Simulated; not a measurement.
# Pt2V6, a composed functional: a self-consistent calculation at fixed positions

Program: an electronic-structure code (development build), plane waves with its own PAW datasets. The cell is strained, with displaced atoms. It was generated, and needn't be a real material.

## Input

Lengths are in Å, energies in eV and positions fractional. Keys for the starting density, mixing and convergence are left out.

```yaml
crystal:
  lattice:
    - [4.889866, 0.09131, 0.008318]
    - [0.09131, 4.842551, 0.091615]
    - [0.008318, 0.091615, 4.832908]
  atoms:
    - { symbol: Pt, position: [0.959214, 0.01083, 0.013863] }
    - { symbol: Pt, position: [0.536201, 0.515105, 0.517419] }
    - { symbol: V, position: [0.271591, 0.005961, 0.487559] }
    - { symbol: V, position: [0.525208, 0.733853, 0.035655] }
    - { symbol: V, position: [0.7711, 0.012376, 0.530536] }
    - { symbol: V, position: [0.474909, 0.268424, 0.962202] }
    - { symbol: V, position: [0.015178, 0.470355, 0.762314] }
    - { symbol: V, position: [0.010843, 0.477171, 0.285853] }
kpoints:
  mp_grid: { grid: [2, 2, 2], shift: [0, 0, 0] }
magnetization:
  spin_polarized: false
scf:
  occupations: { method: fermi_dirac }
hamiltonian:
  pseudopotentials: { kind: paw }
  xc: { preset: r2scan0, exx: 0.058 }
basis:
  ecutwfc: 500
```

## Result

The hybrid ran on the mesh above. Its free energy and density were then corrected to a 4×4×4 mesh, by adding the change that an r2SCAN run showed between the two meshes.

- Free energy: -42573.4384 eV per cell, -5321.6798 eV per atom (its zero depends on the PAW datasets)
- Valence electrons: 114
- k-points at the start of the run: 8
- Spin: not polarised

Electrons near each atom are the smooth valence density's integral over a sphere (radii in Å: Pt 1.40, V 1.40). The spheres may overlap, only waves up to 11 Å⁻¹ are summed, and the values aren't ionic charges.

| Atom | Electrons |
|---|---|
| Pt 1 | 17.30 |
| Pt 2 | 17.38 |
| V 3 | 12.31 |
| V 4 | 12.41 |
| V 5 | 12.48 |
| V 6 | 12.51 |
| V 7 | 12.51 |
| V 8 | 12.44 |

Long-wave Fourier components of the smooth valence density, as its integral over the cell times exp(-iG·r), in electrons:

| h k l | d, Å | Re | Im |
|---|---|---|---|
| 1 0 0 | 4.887 | 0.09 | 5.28 |
| 0 1 0 | 4.837 | -2.05 | -4.40 |
| 0 0 1 | 4.830 | -1.88 | 1.92 |
| 1 1 0 | 3.504 | 4.76 | -3.21 |
| 0 1 1 | 3.485 | 10.1 | -2.29 |
| 1 0 1 | 3.440 | 3.06 | -1.35 |
| 1 0 -1 | 3.432 | 6.10 | 2.50 |
| 1 -1 0 | 3.376 | 10.1 | 6.74 |
| 0 1 -1 | 3.355 | 0.83 | 0.81 |
| 1 1 1 | 2.876 | -4.60 | 5.98 |
| 1 -1 -1 | 2.800 | 3.97 | 4.06 |
| 1 1 -1 | 2.798 | 5.60 | 4.90 |
| 1 -1 1 | 2.735 | 6.28 | 4.79 |
| 2 0 0 | 2.444 | 29.0 | 1.82 |

This state isn't known to be the ground state.
